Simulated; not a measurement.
# HSnGaAl, BLYP: a self-consistent calculation at fixed positions

Program: an electronic-structure code (development build), plane waves with its own PAW datasets. The cell is a known structure type with other elements put in, at an estimated volume. It was generated, and needn't be a real material.

## Input

Lengths are in Å, energies in eV and positions fractional. Keys for the starting density, mixing and convergence are left out.

```yaml
crystal:
  lattice:
    - [2.070062, 3.585447, 0.0]
    - [-2.070062, 3.585447, 0.0]
    - [0.0, 0.0, 4.690258]
  atoms:
    - { symbol: H, position: [0.6667, 0.6666, 0.964] }
    - { symbol: Sn, position: [0.3333, 0.3334, 0.4465] }
    - { symbol: Ga, position: [0.6667, 0.6666, 0.6164] }
    - { symbol: Al, position: [0.0, 0.0, 0.0] }
kpoints:
  mp_grid: { grid: [5, 5, 4], shift: [0.0, 0.0, 0.0] }
magnetization:
  spin_polarized: false
scf:
  occupations: { method: gaussian, width: 0.0403 }
  lower_state_search: "off"
hamiltonian:
  pseudopotentials: { kind: paw }
  xc: blyp
basis:
  ecutwfc: 420
```

## Result

- Free energy: -10387.9998 eV per cell, -2596.9999 eV per atom (its zero depends on the PAW datasets)
- Energy extrapolated to zero smearing: -10387.9989 eV per cell
- Valence electrons: 31
- k-points at the start of the run: 33
- Spin: not polarised

Electrons near each atom are the smooth valence density's integral over a sphere (radii in Å: H 0.66, Sn 1.40, Ga 1.40, Al 1.40). The spheres may overlap, only waves up to 11 Å⁻¹ are summed, and the values aren't ionic charges.

| Atom | Electrons |
|---|---|
| H 1 | 0.67 |
| Sn 2 | 12.51 |
| Ga 3 | 12.45 |
| Al 4 | 1.74 |

Long-wave Fourier components of the smooth valence density, as its integral over the cell times exp(-iG·r), in electrons:

| h k l | d, Å | Re | Im |
|---|---|---|---|
| 0 0 1 | 4.690 | -16.2 | 3.90 |
| 0 1 0 | 3.586 | -9.21 | 1.17 |
| 1 0 0 | 3.585 | -9.20 | 1.17 |
| 1 1 0 | 3.585 | -9.20 | -1.17 |
| 0 1 1 | 2.849 | -0.49 | -0.50 |
| 0 1 -1 | 2.849 | 14.5 | 2.98 |
| 1 0 1 | 2.849 | -0.50 | -0.50 |
| 1 0 -1 | 2.849 | 14.5 | 2.98 |
| 1 1 1 | 2.849 | 14.5 | -2.98 |
| 1 1 -1 | 2.849 | -0.50 | 0.50 |
| 0 0 2 | 2.345 | 6.42 | -3.60 |
| 1 2 0 | 2.070 | 12.9 | 0.00 |
| 1 -1 0 | 2.070 | 12.9 | 0.00 |
| 2 1 0 | 2.070 | 12.9 | 0.00 |

This state isn't known to be the ground state.
